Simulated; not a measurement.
# F6NaBiCs, r2SCAN: a self-consistent calculation at fixed positions

Program: an electronic-structure code (development build), plane waves with its own PAW datasets. The cell is a crystal's, with a point defect. It was generated, and needn't be a real material.

## Input

Lengths are in Å, energies in eV and positions fractional. Keys for the starting density, mixing and convergence are left out.

```yaml
crystal:
  lattice:
    - [-0.031261, 4.656311, 4.664116]
    - [4.615893, 0.004017, 4.628838]
    - [4.597226, 4.602366, 0.022684]
  atoms:
    - { symbol: F, position: [0.76958, 0.24006, 0.232356] }
    - { symbol: F, position: [0.213173, 0.771119, 0.262179] }
    - { symbol: F, position: [0.235914, 0.751354, 0.773163] }
    - { symbol: F, position: [0.756008, 0.253749, 0.724978] }
    - { symbol: F, position: [0.264522, 0.24168, 0.724143] }
    - { symbol: F, position: [0.759959, 0.732096, 0.253547] }
    - { symbol: Na, position: [0.476692, 0.503834, 0.535456] }
    - { symbol: Bi, position: [0.997639, 0.047736, 0.00543] }
    - { symbol: Cs, position: [0.240316, 0.272845, 0.235506] }
kpoints:
  mp_grid: { grid: [4, 4, 4], shift: [0.0, 0.0, 0.5] }
magnetization:
  spin_polarized: false
scf:
  occupations: { method: fermi_dirac, width: 0.0771 }
  lower_state_search: "off"
hamiltonian:
  pseudopotentials: { kind: paw }
  xc: r2scan
basis:
  ecutwfc: 500
```

## Result

- Free energy: -24448.2408 eV per cell, -2716.4712 eV per atom (its zero depends on the PAW datasets)
- Energy extrapolated to zero smearing: -24448.1956 eV per cell
- Valence electrons: 75
- k-points at the start of the run: 32
- Spin: not polarised

Electrons near each atom are the smooth valence density's integral over a sphere (radii in Å: F 0.96, Na 1.40, Bi 1.40, Cs 1.40). The spheres may overlap, only waves up to 11 Å⁻¹ are summed, and the values aren't ionic charges.

| Atom | Electrons |
|---|---|
| F 1 | 6.75 |
| F 2 | 6.67 |
| F 3 | 6.64 |
| F 4 | 6.64 |
| F 5 | 6.69 |
| F 6 | 6.61 |
| Na 7 | 8.35 |
| Bi 8 | 12.62 |
| Cs 9 | 6.68 |

Long-wave Fourier components of the smooth valence density, as its integral over the cell times exp(-iG·r), in electrons:

| h k l | d, Å | Re | Im |
|---|---|---|---|
| 1 0 0 | 5.391 | 7.05 | -6.85 |
| 1 1 1 | 5.342 | 3.90 | 3.51 |
| 0 1 0 | 5.336 | 3.03 | -9.01 |
| 0 0 1 | 5.307 | 3.21 | -4.71 |
| 1 1 0 | 4.635 | 25.1 | -1.31 |
| 1 0 1 | 4.627 | 25.7 | -3.92 |
| 0 1 1 | 4.622 | 24.7 | -3.66 |
| 2 1 1 | 3.295 | 7.09 | -4.04 |
| 1 -1 0 | 3.288 | 7.14 | 1.19 |
| 1 0 -1 | 3.277 | 6.94 | 5.08 |
| 1 2 1 | 3.268 | 5.78 | -8.46 |
| 0 1 -1 | 3.254 | 6.79 | 0.06 |
| 1 1 2 | 3.252 | 6.47 | -3.90 |
| 2 0 1 | 2.809 | 0.27 | 1.55 |

This state isn't known to be the ground state.
